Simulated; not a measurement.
# Si2, PBE: a self-consistent calculation at fixed positions

Program: an electronic-structure code (development build), plane waves with its own PAW datasets. The system is an isolated atom, molecule or cluster in a periodic box.

## Input

Lengths are in Å, energies in eV and positions fractional. Keys for the starting density, mixing and convergence are left out.

```yaml
crystal:
  lattice:
    - [6.08751, 0.0, 0.0]
    - [0.0, 9.900849, 0.0]
    - [0.0, 0.0, 8.917079]
  atoms:
    - { symbol: Si, position: [0.305439, 0.312196, 0.165502] }
    - { symbol: Si, position: [0.353092, 0.556683, 0.26067] }
kpoints:
  mp_grid: { grid: [1, 1, 1], shift: [0.0, 0.0, 0.0] }
magnetization:
  spin_polarized: false
scf:
  occupations: { method: fermi_dirac }
  lower_state_search: "off"
hamiltonian:
  pseudopotentials: { kind: paw }
  xc: pbe
basis:
  ecutwfc: 420
```

## Result

- Free energy: -1265.3042 eV per cell, -632.6521 eV per atom (its zero depends on the PAW datasets)
- Energy extrapolated to zero smearing: -1265.1551 eV per cell
- Valence electrons: 8
- k-points at the start of the run: 1
- Spin: not polarised

Electrons near each atom are the smooth valence density's integral over a sphere (radii in Å: Si 1.40). The spheres may overlap, only waves up to 11 Å⁻¹ are summed, and the values aren't ionic charges.

| Atom | Electrons |
|---|---|
| Si 1 | 2.69 |
| Si 2 | 2.69 |

Long-wave Fourier components of the smooth valence density, as its integral over the cell times exp(-iG·r), in electrons:

| h k l | d, Å | Re | Im |
|---|---|---|---|
| 0 1 0 | 9.901 | -4.56 | -1.99 |
| 0 0 1 | 8.917 | 1.49 | -6.32 |
| 0 1 1 | 6.626 | -1.70 | 2.26 |
| 0 1 -1 | 6.626 | 0.95 | -5.22 |
| 1 0 0 | 6.088 | -2.76 | -5.07 |
| 1 1 0 | 5.186 | 0.27 | 3.07 |
| 1 -1 0 | 5.186 | 3.30 | 2.57 |
| 1 0 1 | 5.028 | -4.34 | 1.18 |
| 1 0 -1 | 5.028 | 3.69 | -3.31 |
| 0 2 0 | 4.950 | 0.14 | 0.15 |
| 1 1 1 | 4.483 | 1.49 | 0.22 |
| 1 1 -1 | 4.483 | -3.39 | 1.12 |
| 1 -1 1 | 4.483 | 3.28 | -2.64 |
| 1 -1 -1 | 4.483 | -1.11 | 2.42 |

This state isn't known to be the ground state.
